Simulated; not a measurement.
# O2Yb2Se, r2SCAN +U with spin-orbit coupling: a self-consistent calculation at fixed positions

Program: an electronic-structure code (development build), plane waves with its own PAW datasets. The cell is a known structure type with other elements put in, then strained and with its atoms displaced. It was generated, and needn't be a real material.

## Input

Lengths are in Å, energies in eV and positions fractional. Keys for the starting density, mixing and convergence are left out.

```yaml
crystal:
  lattice:
    - [3.684261, -0.008904, 0.006777]
    - [-1.849841, 3.226541, -0.002014]
    - [0.012051, 0.002822, 6.533227]
  atoms:
    - { symbol: O, position: [0.353984, 0.693079, 0.625159] }
    - { symbol: O, position: [0.661788, 0.320061, 0.37393] }
    - { symbol: Yb, position: [0.361259, 0.641893, 0.299341], spin: 1, spin_axis: [0.00184, 0.00043, 1.0] }
    - { symbol: Yb, position: [0.654251, 0.315275, 0.674686], spin: 1, spin_axis: [0.00184, 0.00043, 1.0] }
    - { symbol: Se, position: [0.991308, 0.971242, 0.000823] }
kpoints:
  mp_grid: { grid: [6, 6, 3], shift: [0.0, 0.0, 0.5] }
magnetization:
  noncollinear: true
  spin_orbit: true
scf:
  occupations: { method: fermi_dirac }
hamiltonian:
  pseudopotentials: { kind: paw_fr }
  xc: r2scan
  hubbard:
    projectors: all-electron-ortho-atomic
    sites: [{ species: Yb, l: f, u_eff: 3.65 }]
basis:
  ecutwfc: 500
```

## Result

- Free energy: -34184.2463 eV per cell, -6836.8493 eV per atom (its zero depends on the PAW datasets)
- Energy extrapolated to zero smearing: -34184.2251 eV per cell
- Valence electrons: 76
- k-points at the start of the run: 108
- Spin: spinor wavefunctions
- Total spin moment of the cell: about (0.0, 0.0, 1.7) μB

Electrons near each atom are the smooth valence density's integral over a sphere (radii in Å: O 0.95, Yb 1.40, Se 1.40). The spheres may overlap, only waves up to 11 Å⁻¹ are summed, and the values aren't ionic charges. The spin moments are the program's own, under a smooth weight round each atom that overlaps its neighbours', so an atom can show some of a neighbour's spin and they needn't add up to the total.

| Atom | Electrons | Spin moment (x, y, z), μB |
|---|---|---|
| O 1 | 5.87 | 0.00, 0.00, 0.06 |
| O 2 | 5.91 | 0.00, 0.00, 0.07 |
| Yb 3 | 22.26 | 0.00, 0.00, 0.81 |
| Yb 4 | 22.46 | 0.00, 0.00, 0.85 |
| Se 5 | 15.26 | 0.00, 0.00, 0.01 |

Eigenvalues of the Hubbard occupation matrices (spin and orbital together):

- Yb 3 4f: 0.10 1.00 1.00 1.00 1.00 1.00 1.00 1.00 1.00 1.00 1.00 1.00 1.00 1.00
- Yb 4 4f: 0.06 0.99 1.00 1.00 1.00 1.00 1.00 1.00 1.00 1.00 1.00 1.00 1.00 1.00

Long-wave Fourier components of the smooth valence density, as its integral over the cell times exp(-iG·r), in electrons:

| h k l | d, Å | Re | Im |
|---|---|---|---|
| 0 0 1 | 6.533 | -9.69 | -1.44 |
| 0 0 2 | 3.267 | -12.3 | -4.07 |
| 0 1 0 | 3.222 | -9.94 | -0.11 |
| 1 -1 0 | 3.205 | -6.07 | 0.87 |
| 1 0 0 | 3.192 | -14.5 | 1.89 |
| 0 1 1 | 2.891 | 38.0 | 8.72 |
| 0 1 -1 | 2.889 | 0.03 | 0.60 |
| 1 -1 1 | 2.881 | 40.3 | -4.61 |
| 1 -1 -1 | 2.874 | -2.69 | 4.62 |
| 1 0 1 | 2.872 | 3.47 | -0.41 |
| 1 0 -1 | 2.864 | 39.4 | -3.26 |
| 0 1 2 | 2.295 | 9.34 | -0.64 |
| 0 1 -2 | 2.293 | 28.0 | 1.28 |
| 1 -1 2 | 2.291 | 4.22 | -1.02 |

This state isn't known to be the ground state.
